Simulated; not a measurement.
# Sr2MoFeO6, r2SCAN: a self-consistent calculation at fixed positions

Program: an electronic-structure code (development build), plane waves with its own PAW datasets. The cell is strained, with displaced atoms. It was generated, and needn't be a real material.

## Input

Lengths are in Å, energies in eV and positions fractional. Keys for the starting density, mixing and convergence are left out.

```yaml
crystal:
  lattice:
    - [-0.02696, 5.786641, 0.069047]
    - [5.657879, -0.02696, 0.038716]
    - [2.787991, 2.830853, -3.969737]
  atoms:
    - { symbol: Sr, position: [0.751651, 0.251536, 0.500146] }
    - { symbol: Sr, position: [0.256048, 0.750227, 0.496705] }
    - { symbol: Mo, position: [0.498612, 0.502212, 0.99901] }
    - { symbol: Fe, position: [0.998248, 0.001442, 0.996004] }
    - { symbol: O, position: [0.238394, 0.240139, 0.525618] }
    - { symbol: O, position: [0.765355, 0.767459, 0.465424] }
    - { symbol: O, position: [0.248657, 0.248826, 0.993132] }
    - { symbol: O, position: [0.248059, 0.747291, 0.999572] }
    - { symbol: O, position: [0.743723, 0.753236, 0.009412] }
    - { symbol: O, position: [0.747777, 0.243303, 0.004286] }
kpoints:
  mp_grid: { grid: [4, 4, 5], shift: [0.0, 0.5, 0.5] }
magnetization:
  spin_polarized: false
scf:
  occupations: { method: gaussian, width: 0.0135 }
  lower_state_search: "off"
hamiltonian:
  pseudopotentials: { kind: paw }
  xc: r2scan
basis:
  ecutwfc: 500
```

## Result

- Free energy: -19982.8658 eV per cell, -1998.2866 eV per atom (its zero depends on the PAW datasets)
- Energy extrapolated to zero smearing: -19982.8658 eV per cell
- Valence electrons: 86
- k-points at the start of the run: 40
- Spin: not polarised

Electrons near each atom are the smooth valence density's integral over a sphere (radii in Å: Sr 1.40, Mo 1.40, Fe 1.40, O 0.95). The spheres may overlap, only waves up to 11 Å⁻¹ are summed, and the values aren't ionic charges.

| Atom | Electrons |
|---|---|
| Sr 1 | 7.97 |
| Sr 2 | 7.97 |
| Mo 3 | 12.68 |
| Fe 4 | 16.43 |
| O 5 | 5.68 |
| O 6 | 5.68 |
| O 7 | 5.68 |
| O 8 | 5.68 |
| O 9 | 5.68 |
| O 10 | 5.67 |

Long-wave Fourier components of the smooth valence density, as the integral over the cell of the density times exp(-iG·r), in electrons:

| h k l | d, Å | Re | Im |
|---|---|---|---|
| 1 0 0 | 4.752 | 3.69 | 0.05 |
| 0 1 0 | 4.658 | 4.34 | -0.01 |
| 1 0 1 | 4.644 | 4.88 | 0.36 |
| 0 1 1 | 4.598 | 5.19 | 0.27 |
| 1 -1 0 | 4.064 | 20.5 | 1.33 |
| 1 1 1 | 4.025 | 20.5 | 0.75 |
| 0 0 1 | 4.022 | 20.6 | -0.24 |
| 2 0 1 | 2.893 | 18.2 | -0.08 |
| 1 1 0 | 2.884 | 18.3 | 0.25 |
| 1 -1 -1 | 2.869 | 18.2 | 0.33 |
| 1 -1 1 | 2.849 | 18.1 | 0.73 |
| 0 2 1 | 2.829 | 17.9 | -0.49 |
| 1 1 2 | 2.808 | 17.9 | 0.51 |
| 2 -1 0 | 2.473 | 4.52 | 0.09 |

This state isn't known to be the ground state. Spin polarisation was switched off, and a magnetic state may lie much lower.
